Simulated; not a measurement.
# Y3Ag3Mg3, PBEsol: a self-consistent calculation at fixed positions

Program: an electronic-structure code (development build), plane waves with its own PAW datasets. The cell is strained, with displaced atoms. It was generated, and needn't be a real material.

## Input

Lengths are in Å, energies in eV and positions fractional. Keys for the starting density, mixing and convergence are left out.

```yaml
crystal:
  lattice:
    - [3.827861, 6.554495, 0.027412]
    - [-3.656298, 6.455443, -0.014601]
    - [0.022693, 0.003995, 4.060391]
  atoms:
    - { symbol: "Y", position: [0.556447, 0.450937, 0.489271] }
    - { symbol: "Y", position: [0.405346, 0.008315, 0.536956] }
    - { symbol: "Y", position: [0.978034, 0.625605, 0.503852] }
    - { symbol: Ag, position: [0.333481, 0.362214, 0.95777] }
    - { symbol: Ag, position: [0.669676, 0.650743, 0.015392] }
    - { symbol: Ag, position: [0.975104, 0.017508, 0.488899] }
    - { symbol: Mg, position: [0.259874, 0.718763, 0.013219] }
    - { symbol: Mg, position: [0.764842, 0.006075, 0.980772] }
    - { symbol: Mg, position: [0.014695, 0.222464, 0.988149] }
kpoints:
  mp_grid: { grid: [3, 3, 5], shift: [0.0, 0.0, 0.0] }
magnetization:
  spin_polarized: false
scf:
  occupations: { method: fermi_dirac }
  lower_state_search: "off"
hamiltonian:
  pseudopotentials: { kind: paw }
  xc: pbesol
basis:
  ecutwfc: 420
```

## Result

- Free energy: -39689.6681 eV per cell, -4409.9631 eV per atom (its zero depends on the PAW datasets)
- Energy extrapolated to zero smearing: -39689.5505 eV per cell
- Valence electrons: 120
- k-points at the start of the run: 23
- Spin: not polarised

Electrons near each atom are the smooth valence density's integral over a sphere (radii in Å: Y 1.40, Ag 1.40, Mg 1.40). The spheres may overlap, only waves up to 11 Å⁻¹ are summed, and the values aren't ionic charges.

| Atom | Electrons |
|---|---|
| Y 1 | 8.93 |
| Y 2 | 8.81 |
| Y 3 | 8.86 |
| Ag 4 | 18.27 |
| Ag 5 | 18.22 |
| Ag 6 | 18.28 |
| Mg 7 | 9.24 |
| Mg 8 | 9.12 |
| Mg 9 | 9.05 |

Long-wave Fourier components of the smooth valence density, as its integral over the cell times exp(-iG·r), in electrons:

| h k l | d, Å | Re | Im |
|---|---|---|---|
| 1 0 0 | 6.561 | 2.32 | 1.31 |
| 1 1 0 | 6.503 | 9.13 | 3.06 |
| 0 1 0 | 6.413 | -1.24 | 1.81 |
| 0 0 1 | 4.060 | 17.7 | 3.67 |
| 2 1 0 | 3.795 | 26.9 | -0.95 |
| 1 -1 0 | 3.741 | 33.5 | 8.88 |
| 1 2 0 | 3.709 | 22.1 | -1.50 |
| 1 0 1 | 3.469 | -10.9 | -4.13 |
| 1 1 1 | 3.447 | -15.5 | -3.71 |
| 0 1 -1 | 3.444 | -23.7 | -0.19 |
| 1 1 -1 | 3.441 | -7.03 | 3.84 |
| 1 0 -1 | 3.436 | -18.6 | 0.02 |
| 0 1 1 | 3.417 | -14.1 | 0.33 |
| 2 0 0 | 3.280 | 3.57 | 8.50 |

This state isn't known to be the ground state.
